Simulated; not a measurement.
# Co3YbB2, PBE: a self-consistent calculation at fixed positions

Program: an electronic-structure code (development build), plane waves with its own PAW datasets. The cell is strained, with displaced atoms. It was generated, and needn't be a real material.

## Input

Lengths are in Å, energies in eV and positions fractional. Keys for the starting density, mixing and convergence are left out.

```yaml
crystal:
  lattice:
    - [5.092656, 0.040937, -0.02816]
    - [-2.510876, 4.206447, -0.030491]
    - [-0.01706, -0.031179, 3.081672]
  atoms:
    - { symbol: Co, position: [0.474434, 0.969263, 0.412998], spin: 1.47 }
    - { symbol: Co, position: [0.483166, 0.499512, 0.454715], spin: 1.47 }
    - { symbol: Co, position: [0.009559, 0.503504, 0.465257], spin: 0.24 }
    - { symbol: Yb, position: [0.936487, 0.970204, 0.053786], spin: 4.0 }
    - { symbol: B, position: [0.340158, 0.686162, 0.93031], spin: 0.6 }
    - { symbol: B, position: [0.625528, 0.38639, 0.883685], spin: 0.6 }
kpoints:
  mp_grid: { grid: [4, 4, 6], shift: [0.0, 0.5, 0.0] }
magnetization:
  spin_polarized: true
scf:
  occupations: { method: fermi_dirac }
hamiltonian:
  pseudopotentials: { kind: paw }
  xc: pbe
basis:
  ecutwfc: 420
```

## Result

- Free energy: -29485.9862 eV per cell, -4914.3310 eV per atom (its zero depends on the PAW datasets)
- Energy extrapolated to zero smearing: -29485.8556 eV per cell
- Valence electrons: 81
- k-points at the start of the run: 48
- Spin: collinear
- Total spin moment of the cell: about 0.6 μB

Electrons near each atom are the smooth valence density's integral over a sphere (radii in Å: Co 1.39, Yb 1.40, B 1.15). The spheres may overlap, only waves up to 11 Å⁻¹ are summed, and the values aren't ionic charges. The spin moments are the program's own, from other spheres that don't overlap.

| Atom | Electrons | Spin moment, μB |
|---|---|---|
| Co 1 | 17.42 | 0.09 |
| Co 2 | 17.76 | 0.03 |
| Co 3 | 17.15 | 0.28 |
| Yb 4 | 22.34 | 0.24 |
| B 5 | 3.21 | -0.01 |
| B 6 | 3.19 | 0.00 |

Long-wave Fourier components of the smooth valence density, as its integral over the cell times exp(-iG·r), in electrons:

| h k l | d, Å | Re | Im |
|---|---|---|---|
| 1 0 0 | 4.393 | 1.09 | 2.60 |
| 1 -1 0 | 4.330 | 3.45 | 6.29 |
| 0 1 0 | 4.226 | 1.98 | 7.27 |
| 0 0 1 | 3.081 | -17.6 | -16.9 |
| 1 0 -1 | 2.547 | 20.9 | 7.15 |
| 2 -1 0 | 2.546 | 2.33 | 9.50 |
| 0 1 -1 | 2.514 | 23.0 | 6.46 |
| 1 -1 1 | 2.512 | 24.9 | 1.35 |
| 1 -1 -1 | 2.509 | 20.9 | 0.74 |
| 1 0 1 | 2.499 | 21.3 | 9.84 |
| 1 1 0 | 2.482 | 3.17 | 5.89 |
| 0 1 1 | 2.466 | 26.9 | -4.73 |
| 1 -2 0 | 2.448 | 4.76 | 2.62 |
| 2 0 0 | 2.197 | 38.8 | 13.3 |

This state isn't known to be the ground state.
